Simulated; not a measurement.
# Li8I4Cl4, a composed functional: a self-consistent calculation at fixed positions

Program: an electronic-structure code (development build), plane waves with its own PAW datasets. The cell is a known structure type with other elements put in, at an estimated volume. It was generated, and needn't be a real material.

## Input

Lengths are in Å, energies in eV and positions fractional. Keys for the starting density, mixing and convergence are left out.

```yaml
crystal:
  lattice:
    - [6.747288, 0.0, 0.0]
    - [7.8e-05, 6.747288, 0.0]
    - [3.9e-05, 3.9e-05, 8.876205]
  atoms:
    - { symbol: Li, position: [0.7501, 0.2501, 0.66262] }
    - { symbol: Li, position: [0.2499, 0.7499, 0.66262] }
    - { symbol: Li, position: [0.2501, 0.2499, 0.66261] }
    - { symbol: Li, position: [0.7499, 0.7501, 0.66261] }
    - { symbol: Li, position: [0.2501, 0.7501, 0.16262] }
    - { symbol: Li, position: [0.7499, 0.2499, 0.16261] }
    - { symbol: Li, position: [0.7501, 0.7499, 0.16261] }
    - { symbol: Li, position: [0.2499, 0.2501, 0.16261] }
    - { symbol: I, position: [0.0, 0.0, 0.50689] }
    - { symbol: I, position: [0.5, 0.5, 0.50689] }
    - { symbol: I, position: [0.5, 0.5, 0.00689] }
    - { symbol: I, position: [0.0, 0.0, 0.00689] }
    - { symbol: Cl, position: [0.0, 0.5, 0.258] }
    - { symbol: Cl, position: [0.5, 0.0, 0.258] }
    - { symbol: Cl, position: [0.5, 0.0, 0.758] }
    - { symbol: Cl, position: [0.0, 0.5, 0.758] }
kpoints:
  mp_grid: { grid: [3, 3, 2], shift: [0.0, 0.0, 0.5] }
magnetization:
  spin_polarized: false
scf:
  occupations: { method: fermi_dirac }
  lower_state_search: "off"
hamiltonian:
  pseudopotentials: { kind: paw }
  xc: { exchange: r2scan, correlation: pbesol }
basis:
  ecutwfc: 500
```

## Result

- Free energy: -36168.9961 eV per cell, -2260.5623 eV per atom (its zero depends on the PAW datasets)
- Energy extrapolated to zero smearing: -36168.9961 eV per cell
- Valence electrons: 120
- k-points at the start of the run: 6
- Spin: not polarised

Electrons near each atom are the smooth valence density's integral over a sphere (radii in Å: Li 1.40, I 1.40, Cl 1.28). The spheres may overlap, only waves up to 11 Å⁻¹ are summed, and the values aren't ionic charges.

| Atom | Electrons |
|---|---|
| Li 1 | 2.57 |
| Li 2 | 2.57 |
| Li 3 | 2.57 |
| Li 4 | 2.57 |
| Li 5 | 2.57 |
| Li 6 | 2.57 |
| Li 7 | 2.57 |
| Li 8 | 2.57 |
| I 9 | 15.18 |
| I 10 | 15.18 |
| I 11 | 15.18 |
| I 12 | 15.18 |
| Cl 13 | 6.27 |
| Cl 14 | 6.27 |
| Cl 15 | 6.27 |
| Cl 16 | 6.27 |

Long-wave Fourier components of the smooth valence density, as its integral over the cell times exp(-iG·r), in electrons:

| h k l | d, Å | Re | Im |
|---|---|---|---|
| 1 1 0 | 4.771 | 32.5 | 0.00 |
| 1 -1 0 | 4.771 | 32.5 | 0.00 |
| 0 0 2 | 4.438 | 24.0 | -18.2 |
| 0 2 0 | 3.374 | 46.2 | 0.00 |
| 2 0 0 | 3.374 | 46.2 | 0.00 |
| 1 1 2 | 3.250 | 58.9 | -5.43 |
| 1 1 -2 | 3.249 | 58.9 | 5.43 |
| 1 -1 2 | 3.249 | 58.9 | -5.43 |
| 1 -1 -2 | 3.249 | 58.9 | 5.43 |
| 0 2 2 | 2.686 | 30.7 | 10.2 |
| 2 0 2 | 2.686 | 30.7 | 10.2 |
| 0 2 -2 | 2.686 | 30.7 | -10.2 |
| 2 0 -2 | 2.686 | 30.7 | -10.2 |

This state isn't known to be the ground state.
